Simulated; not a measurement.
# Sr4Zn2V6, r2SCAN: a self-consistent calculation at fixed positions

Program: an electronic-structure code (development build), plane waves with its own PAW datasets. The cell is a known structure type with other elements put in, at an estimated volume. It was generated, and needn't be a real material.

## Input

Lengths are in Å, energies in eV and positions fractional. Keys for the starting density, mixing and convergence are left out.

```yaml
crystal:
  lattice:
    - [6.402981, 0.0, 0.0]
    - [-3.20149, 5.545149, 0.0]
    - [0.0, 0.0, 10.19266]
  atoms:
    - { symbol: Sr, position: [0.3333, 0.6667, 0.05962] }
    - { symbol: Sr, position: [0.6666, 0.3333, 0.55962] }
    - { symbol: Sr, position: [0.3333, 0.6667, 0.44038] }
    - { symbol: Sr, position: [0.6667, 0.3334, 0.94038] }
    - { symbol: Zn, position: [0.0, 0.0, 0.0] }
    - { symbol: Zn, position: [0.0, 0.0, 0.5] }
    - { symbol: V, position: [0.8336, 0.6672, 0.25] }
    - { symbol: V, position: [0.1664, 0.8336, 0.75] }
    - { symbol: V, position: [0.3328, 0.1664, 0.25] }
    - { symbol: V, position: [0.1664, 0.3328, 0.75] }
    - { symbol: V, position: [0.8336, 0.1664, 0.25] }
    - { symbol: V, position: [0.6672, 0.8336, 0.75] }
kpoints:
  mp_grid: { grid: [3, 3, 2], shift: [0.0, 0.0, 0.0] }
magnetization:
  spin_polarized: false
scf:
  occupations: { method: gaussian, width: 0.0314 }
  lower_state_search: "off"
hamiltonian:
  pseudopotentials: { kind: paw }
  xc: r2scan
basis:
  ecutwfc: 500
```

## Result

- Free energy: -38358.6492 eV per cell, -3196.5541 eV per atom (its zero depends on the PAW datasets)
- Energy extrapolated to zero smearing: -38358.6380 eV per cell
- Valence electrons: 142
- k-points at the start of the run: 8
- Spin: not polarised

Electrons near each atom are the smooth valence density's integral over a sphere (radii in Å: Sr 1.40, Zn 1.40, V 1.40). The spheres may overlap, only waves up to 11 Å⁻¹ are summed, and the values aren't ionic charges.

| Atom | Electrons |
|---|---|
| Sr 1 | 7.99 |
| Sr 2 | 7.99 |
| Sr 3 | 7.99 |
| Sr 4 | 7.99 |
| Zn 5 | 10.98 |
| Zn 6 | 10.98 |
| V 7 | 11.58 |
| V 8 | 11.58 |
| V 9 | 11.58 |
| V 10 | 11.58 |
| V 11 | 11.58 |
| V 12 | 11.58 |

Long-wave Fourier components of the smooth valence density, as its integral over the cell times exp(-iG·r), in electrons:

| h k l | d, Å | Re | Im |
|---|---|---|---|
| 0 1 0 | 5.545 | 17.6 | 0.00 |
| 1 0 0 | 5.545 | 17.6 | 0.00 |
| 1 -1 0 | 5.545 | 17.6 | 0.00 |
| 0 0 2 | 5.096 | -23.5 | 0.00 |
| 0 1 1 | 4.871 | -9.68 | 0.00 |
| 0 1 -1 | 4.871 | 9.68 | 0.00 |
| 1 0 1 | 4.871 | 9.68 | 0.00 |
| 1 0 -1 | 4.871 | -9.68 | 0.00 |
| 1 -1 1 | 4.871 | -9.68 | 0.00 |
| 1 -1 -1 | 4.871 | 9.68 | 0.00 |
| 0 1 2 | 3.752 | 0.92 | 0.00 |
| 0 1 -2 | 3.752 | 0.92 | 0.00 |
| 1 0 2 | 3.752 | 0.92 | 0.00 |
| 1 0 -2 | 3.752 | 0.92 | 0.00 |

This state isn't known to be the ground state.
